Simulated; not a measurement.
# Ga2Tm2Cu2, a composed functional: a self-consistent calculation at fixed positions

Program: an electronic-structure code (development build), plane waves with its own PAW datasets. The cell is a known structure type with other elements put in, at an estimated volume. It was generated, and needn't be a real material.

## Input

Lengths are in Å, energies in eV and positions fractional. Keys for the starting density, mixing and convergence are left out.

```yaml
crystal:
  lattice:
    - [4.174564, 0.0, 0.0]
    - [-2.087282, 3.61528, 0.0]
    - [0.0, 0.0, 7.242374]
  atoms:
    - { symbol: Ga, position: [0.3333, 0.6667, 0.75] }
    - { symbol: Ga, position: [0.6666, 0.3333, 0.25] }
    - { symbol: Tm, position: [0.0, 0.0, 0.0] }
    - { symbol: Tm, position: [0.0, 0.0, 0.5] }
    - { symbol: Cu, position: [0.3333, 0.6667, 0.25] }
    - { symbol: Cu, position: [0.6666, 0.3333, 0.75] }
kpoints:
  mp_grid: { grid: [5, 5, 3], shift: [0.0, 0.0, 0.0] }
magnetization:
  spin_polarized: false
scf:
  occupations: { method: fermi_dirac, width: 0.0503 }
  lower_state_search: "off"
hamiltonian:
  pseudopotentials: { kind: paw }
  xc: { exchange: { slater: 0.9, rpw86: 0.1 }, correlation: pbesol }
basis:
  ecutwfc: 420
```

## Result

- Free energy: -45778.1072 eV per cell, -7629.6845 eV per atom (its zero depends on the PAW datasets)
- Energy extrapolated to zero smearing: -45777.9772 eV per cell
- Valence electrons: 110
- k-points at the start of the run: 18
- Spin: not polarised

Electrons near each atom are the smooth valence density's integral over a sphere (radii in Å: Ga 1.40, Tm 1.40, Cu 1.40). The spheres may overlap, only waves up to 11 Å⁻¹ are summed, and the values aren't ionic charges.

| Atom | Electrons |
|---|---|
| Ga 1 | 12.38 |
| Ga 2 | 12.38 |
| Tm 3 | 20.99 |
| Tm 4 | 20.99 |
| Cu 5 | 18.83 |
| Cu 6 | 18.83 |

Long-wave Fourier components of the smooth valence density, as the integral over the cell of the density times exp(-iG·r), in electrons:

| h k l | d, Å | Re | Im |
|---|---|---|---|
| 0 0 2 | 3.621 | -16.7 | 0.00 |
| 0 1 0 | 3.615 | 9.06 | 0.00 |
| 1 0 0 | 3.615 | 9.04 | -0.01 |
| 1 -1 0 | 3.615 | 9.04 | -0.01 |
| 0 1 1 | 3.235 | 9.65 | 0.00 |
| 0 1 -1 | 3.235 | -9.65 | 0.00 |
| 1 0 1 | 3.235 | -9.65 | 0.00 |
| 1 0 -1 | 3.235 | 9.65 | 0.00 |
| 1 -1 1 | 3.235 | 9.65 | 0.00 |
| 1 -1 -1 | 3.235 | -9.65 | 0.00 |
| 0 1 2 | 2.558 | 50.0 | 0.00 |
| 0 1 -2 | 2.558 | 50.0 | 0.00 |
| 1 0 2 | 2.558 | 50.0 | 0.01 |
| 1 0 -2 | 2.558 | 50.0 | 0.01 |

This state isn't known to be the ground state. Spin polarisation was switched off, and a magnetic state may lie much lower.
